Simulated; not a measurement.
# W2Yb2, a composed functional: a self-consistent calculation at fixed positions

Program: an electronic-structure code (development build), plane waves with its own PAW datasets. The cell is a known structure type with other elements put in, at an estimated volume. It was generated, and needn't be a real material.

## Input

Lengths are in Å, energies in eV and positions fractional. Keys for the starting density, mixing and convergence are left out.

```yaml
crystal:
  lattice:
    - [4.920758, 0.0, 0.0]
    - [0.0, 5.951173, 0.0]
    - [0.029798, 0.0, 5.173021]
  atoms:
    - { symbol: W, position: [0.0, 0.182, 0.25] }
    - { symbol: W, position: [0.0, 0.818, 0.75] }
    - { symbol: Yb, position: [0.5, 0.68, 0.25] }
    - { symbol: Yb, position: [0.5, 0.32, 0.75] }
kpoints:
  mp_grid: { grid: [2, 2, 2], shift: [0, 0, 0] }
magnetization:
  spin_polarized: false
scf:
  occupations: { method: fermi_dirac }
hamiltonian:
  pseudopotentials: { kind: paw }
  xc: { preset: r2scan0, exx: 0.346 }
basis:
  ecutwfc: 500
```

## Result

The hybrid ran on the mesh above. Its free energy and density were then corrected to a 4×3×4 mesh, by adding the change that an r2SCAN run showed between the two meshes.

- Free energy: -48367.9759 eV per cell, -12091.9940 eV per atom (its zero depends on the PAW datasets)
- Valence electrons: 76
- Spin: not polarised

Electrons near each atom are the smooth valence density's integral over a sphere (radii in Å: W 1.40, Yb 1.40). The spheres may overlap, only waves up to 11 Å⁻¹ are summed, and the values aren't ionic charges.

| Atom | Electrons |
|---|---|
| W 1 | 11.75 |
| W 2 | 11.74 |
| Yb 3 | 21.97 |
| Yb 4 | 21.98 |

Long-wave Fourier components of the smooth valence density, as its integral over the cell times exp(-iG·r), in electrons:

| h k l | d, Å | Re | Im |
|---|---|---|---|
| 0 1 0 | 5.951 | -8.40 | -0.01 |
| 0 0 1 | 5.173 | 0.00 | -0.03 |
| 1 0 0 | 4.921 | -19.1 | 0.00 |
| 0 1 1 | 3.904 | 17.2 | -0.03 |
| 0 1 -1 | 3.904 | -17.2 | 0.03 |
| 1 1 0 | 3.792 | 23.3 | 0.07 |
| 1 -1 0 | 3.792 | 23.3 | -0.07 |
| 1 0 1 | 3.576 | 0.00 | -0.07 |
| 1 1 1 | 3.065 | -43.5 | -0.03 |
| 1 -1 1 | 3.065 | 43.5 | -0.03 |
| 1 1 -1 | 3.052 | 43.3 | -0.02 |
| 1 -1 -1 | 3.052 | -43.3 | -0.02 |
| 0 2 0 | 2.976 | -30.2 | -0.14 |
| 0 0 2 | 2.587 | -42.3 | 0.00 |

This state isn't known to be the ground state.
